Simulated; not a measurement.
# S2Br2Cl2Pb4, r2SCAN: a self-consistent calculation at fixed positions

Program: an electronic-structure code (development build), plane waves with its own PAW datasets. The cell is a known structure type with other elements put in, at an estimated volume. It was generated, and needn't be a real material.

## Input

Lengths are in Å, energies in eV and positions fractional. Keys for the starting density, mixing and convergence are left out.

```yaml
crystal:
  lattice:
    - [-6.405106, 0.0, 0.0]
    - [0.0, -6.377046, 0.0]
    - [0.0, 3.188523, 6.982358]
  atoms:
    - { symbol: S, position: [0.5, 0.25, 0.5] }
    - { symbol: S, position: [0.5, 0.75, 0.5] }
    - { symbol: Br, position: [0.0, 0.25, 0.5] }
    - { symbol: Br, position: [0.0, 0.75, 0.5] }
    - { symbol: Cl, position: [0.7773, 0.25, 0.0] }
    - { symbol: Cl, position: [0.2227, 0.75, 0.0] }
    - { symbol: Pb, position: [0.77954, 0.89651, 0.29302] }
    - { symbol: Pb, position: [0.22046, 0.39651, 0.29302] }
    - { symbol: Pb, position: [0.77954, 0.60349, 0.70698] }
    - { symbol: Pb, position: [0.22046, 0.10349, 0.70698] }
kpoints:
  mp_grid: { grid: [3, 3, 3], shift: [0.0, 0.0, 0.0] }
magnetization:
  spin_polarized: false
scf:
  occupations: { method: methfessel_paxton, width: 0.1059 }
  lower_state_search: "off"
hamiltonian:
  pseudopotentials: { kind: paw }
  xc: r2scan
basis:
  ecutwfc: 500
```

## Result

- Free energy: -57250.4184 eV per cell, -5725.0418 eV per atom (its zero depends on the PAW datasets)
- Energy extrapolated to zero smearing: -57250.4167 eV per cell
- Valence electrons: 96
- k-points at the start of the run: 8
- Spin: not polarised

Electrons near each atom are the smooth valence density's integral over a sphere (radii in Å: S 1.32, Br 1.40, Cl 1.28, Pb 1.40). The spheres may overlap, only waves up to 11 Å⁻¹ are summed, and the values aren't ionic charges.

| Atom | Electrons |
|---|---|
| S 1 | 5.33 |
| S 2 | 5.33 |
| Br 3 | 6.52 |
| Br 4 | 6.52 |
| Cl 5 | 6.14 |
| Cl 6 | 6.14 |
| Pb 7 | 11.99 |
| Pb 8 | 11.99 |
| Pb 9 | 11.99 |
| Pb 10 | 11.99 |

Long-wave Fourier components of the smooth valence density, as its integral over the cell times exp(-iG·r), in electrons:

| h k l | d, Å | Re | Im |
|---|---|---|---|
| 0 0 1 | 6.982 | -22.4 | 0.00 |
| 1 0 0 | 6.405 | 11.8 | 0.00 |
| 1 0 1 | 4.720 | -0.86 | 0.00 |
| 1 0 -1 | 4.720 | -0.86 | 0.00 |
| 1 1 0 | 4.300 | -13.3 | 0.00 |
| 1 1 -1 | 4.300 | -13.3 | 0.00 |
| 1 -1 0 | 4.300 | 13.3 | 0.00 |
| 1 -1 1 | 4.300 | 13.3 | 0.00 |
| 0 0 2 | 3.491 | -6.81 | 0.00 |
| 1 1 1 | 3.242 | 37.1 | 0.00 |
| 1 1 -2 | 3.242 | 37.1 | 0.00 |
| 1 -1 2 | 3.242 | -37.1 | 0.00 |
| 1 -1 -1 | 3.242 | -37.1 | 0.00 |
| 2 0 0 | 3.203 | -24.5 | 0.00 |

This state isn't known to be the ground state.
